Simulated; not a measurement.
# NiMn3N, PBE +U with spin-orbit coupling: a self-consistent calculation at fixed positions

Program: an electronic-structure code (development build), plane waves with its own PAW datasets. The cell is strained, with displaced atoms. It was generated, and needn't be a real material.

## Input

Lengths are in Å, energies in eV and positions fractional. Keys for the starting density, mixing and convergence are left out.

```yaml
crystal:
  lattice:
    - [3.911763, -0.0041, 0.035161]
    - [-0.0041, 4.048594, 0.03874]
    - [0.035161, 0.03874, 4.105053]
  atoms:
    - { symbol: Ni, position: [0.011836, 0.985929, 0.973031], spin: 2, spin_axis: [0.00856, 0.00944, 0.99992] }
    - { symbol: Mn, position: [0.009604, 0.417446, 0.538579], spin: 4.5, spin_axis: [0.00856, 0.00944, 0.99992] }
    - { symbol: Mn, position: [0.525447, 0.01984, 0.540902], spin: 4.5, spin_axis: [0.00856, 0.00944, 0.99992] }
    - { symbol: Mn, position: [0.495081, 0.418666, 0.951184], spin: 4.5, spin_axis: [0.00856, 0.00944, 0.99992] }
    - { symbol: "N", position: [0.505092, 0.449163, 0.513646] }
kpoints:
  mp_grid: { grid: [5, 5, 5], shift: [0.0, 0.5, 0.5] }
magnetization:
  noncollinear: true
  spin_orbit: true
scf:
  occupations: { method: fermi_dirac }
hamiltonian:
  pseudopotentials: { kind: paw_fr }
  xc: pbe
  hubbard:
    projectors: all-electron-ortho-atomic
    sites:
      - { species: Mn, l: d, u: 3.55, j: 0.65 }
      - { species: Ni, l: d, u: 7.25, j: 0.69 }
basis:
  ecutwfc: 420
```

## Result

- Free energy: -17913.2070 eV per cell, -3582.6414 eV per atom (its zero depends on the PAW datasets)
- Energy extrapolated to zero smearing: -17913.1755 eV per cell
- Valence electrons: 68
- k-points at the start of the run: 125
- Spin: spinor wavefunctions
- Total spin moment of the cell: about (0.0, -0.1, -0.3) μB

Electrons near each atom are the smooth valence density's integral over a sphere (radii in Å: Ni 1.38, Mn 1.40, N 1.02). The spheres may overlap, only waves up to 11 Å⁻¹ are summed, and the values aren't ionic charges. The spin moments are the program's own, under a smooth weight round each atom that overlaps its neighbours', so an atom can show some of a neighbour's spin and they needn't add up to the total.

| Atom | Electrons | Spin moment (x, y, z), μB |
|---|---|---|
| Ni 1 | 17.48 | 0.00, 0.00, 0.00 |
| Mn 2 | 14.82 | -0.29, 2.30, -2.52 |
| Mn 3 | 15.04 | -0.30, 0.85, 3.21 |
| Mn 4 | 14.86 | 0.62, -3.22, -0.97 |
| N 5 | 5.29 | 0.00, 0.00, 0.04 |

Eigenvalues of the Hubbard occupation matrices (spin and orbital together):

- Ni 1 3d: 0.07 0.96 0.96 0.97 0.97 0.97 0.97 0.98 0.98 0.99
- Mn 2 3d: 0.09 0.11 0.14 0.17 0.31 0.85 0.96 0.96 0.98 0.98
- Mn 3 3d: 0.10 0.12 0.12 0.21 0.36 0.83 0.96 0.96 0.97 0.98
- Mn 4 3d: 0.10 0.10 0.12 0.19 0.34 0.85 0.96 0.97 0.97 0.98

Long-wave Fourier components of the smooth valence density, as the integral over the cell of the density times exp(-iG·r), in electrons:

| h k l | d, Å | Re | Im |
|---|---|---|---|
| 0 0 1 | 4.104 | -0.76 | 12.6 |
| 0 1 0 | 4.048 | 2.48 | -13.3 |
| 1 0 0 | 3.911 | -0.55 | -0.19 |
| 0 1 1 | 2.910 | 9.68 | 3.36 |
| 1 0 1 | 2.857 | 6.62 | -3.53 |
| 0 1 -1 | 2.855 | 3.67 | 3.79 |
| 1 -1 0 | 2.816 | 6.60 | -2.06 |
| 1 1 0 | 2.810 | 6.35 | 4.63 |
| 1 0 -1 | 2.807 | 6.57 | -1.12 |
| 1 1 1 | 2.347 | 30.6 | 5.49 |
| 1 -1 -1 | 2.323 | 31.1 | -10.2 |
| 1 -1 1 | 2.321 | 31.9 | -9.01 |
| 1 1 -1 | 2.291 | 32.3 | 4.43 |
| 0 0 2 | 2.052 | 32.1 | 0.27 |

This state isn't known to be the ground state.
